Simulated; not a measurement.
# H4O8S2, PBE: a self-consistent calculation at fixed positions

Program: an electronic-structure code (development build), plane waves with its own PAW datasets. The cell is a slab in vacuum. It was generated, and needn't be a real material.

## Input

Lengths are in Å, energies in eV and positions fractional. Keys for the starting density, mixing and convergence are left out.

```yaml
crystal:
  lattice:
    - [4.633691, 0.0, 0.0]
    - [-2.003134, -8.061438, 0.0]
    - [0.0, 0.0, 17.90231708]
  atoms:
    - { symbol: H, position: [0.168538, 0.659927, 0.47391158] }
    - { symbol: H, position: [0.840787, 0.937249, 0.5348332] }
    - { symbol: H, position: [0.493086, 0.407511, 0.46646523] }
    - { symbol: H, position: [0.815318, 0.133749, 0.40464556] }
    - { symbol: O, position: [0.955321, 0.686385, 0.41552789] }
    - { symbol: O, position: [0.113522, 0.903868, 0.56192445] }
    - { symbol: O, position: [0.714412, 0.382575, 0.52303972] }
    - { symbol: O, position: [0.08568, 0.259837, 0.59535445] }
    - { symbol: O, position: [0.315067, 0.678308, 0.51432861] }
    - { symbol: O, position: [0.638291, 0.936612, 0.52135026] }
    - { symbol: O, position: [0.350894, 0.391424, 0.4266759] }
    - { symbol: O, position: [0.025116, 0.141723, 0.41636982] }
    - { symbol: S, position: [0.361654, 0.826804, 0.57488353] }
    - { symbol: S, position: [0.842345, 0.336211, 0.58843289] }
kpoints:
  mp_grid: { grid: [4, 3, 1], shift: [0.5, 0.0, 0.0] }
magnetization:
  spin_polarized: false
scf:
  occupations: { method: fermi_dirac }
hamiltonian:
  pseudopotentials: { kind: paw }
  xc: pbe
basis:
  ecutwfc: 420
```

## Result

- Free energy: -6389.7144 eV per cell, -456.4082 eV per atom (its zero depends on the PAW datasets)
- Energy extrapolated to zero smearing: -6389.4742 eV per cell
- Valence electrons: 64
- k-points at the start of the run: 6
- Spin: not polarised

Electrons near each atom are the smooth valence density's integral over a sphere (radii in Å: H 0.66, O 0.95, S 1.32). The spheres may overlap, only waves up to 11 Å⁻¹ are summed, and the values aren't ionic charges.

| Atom | Electrons |
|---|---|
| H 1 | 1.03 |
| H 2 | 1.08 |
| H 3 | 1.12 |
| H 4 | 1.01 |
| O 5 | 5.16 |
| O 6 | 5.92 |
| O 7 | 5.95 |
| O 8 | 5.86 |
| O 9 | 5.94 |
| O 10 | 5.89 |
| O 11 | 5.48 |
| O 12 | 5.47 |
| S 13 | 7.51 |
| S 14 | 8.05 |

Long-wave Fourier components of the smooth valence density, as its integral over the cell times exp(-iG·r), in electrons:

| h k l | d, Å | Re | Im |
|---|---|---|---|
| 0 0 1 | 17.902 | -57.5 | 3.99 |
| 0 0 2 | 8.951 | 40.6 | -6.78 |
| 0 1 0 | 8.061 | -0.22 | -1.64 |
| 0 1 1 | 7.351 | 0.65 | 2.93 |
| 0 1 -1 | 7.351 | -0.35 | -2.23 |
| 0 1 2 | 5.990 | -0.15 | -1.97 |
| 0 1 -2 | 5.990 | 0.08 | 7.71 |
| 0 0 3 | 5.967 | -19.4 | 7.95 |
| 0 1 3 | 4.796 | -1.39 | -0.03 |
| 0 1 -3 | 4.796 | 1.49 | -12.9 |
| 1 0 0 | 4.497 | 8.82 | -4.70 |
| 0 0 4 | 4.476 | 0.69 | -8.03 |
| 1 -1 0 | 4.405 | -2.56 | 5.31 |
| 1 0 1 | 4.361 | -6.44 | 3.40 |

This state isn't known to be the ground state.
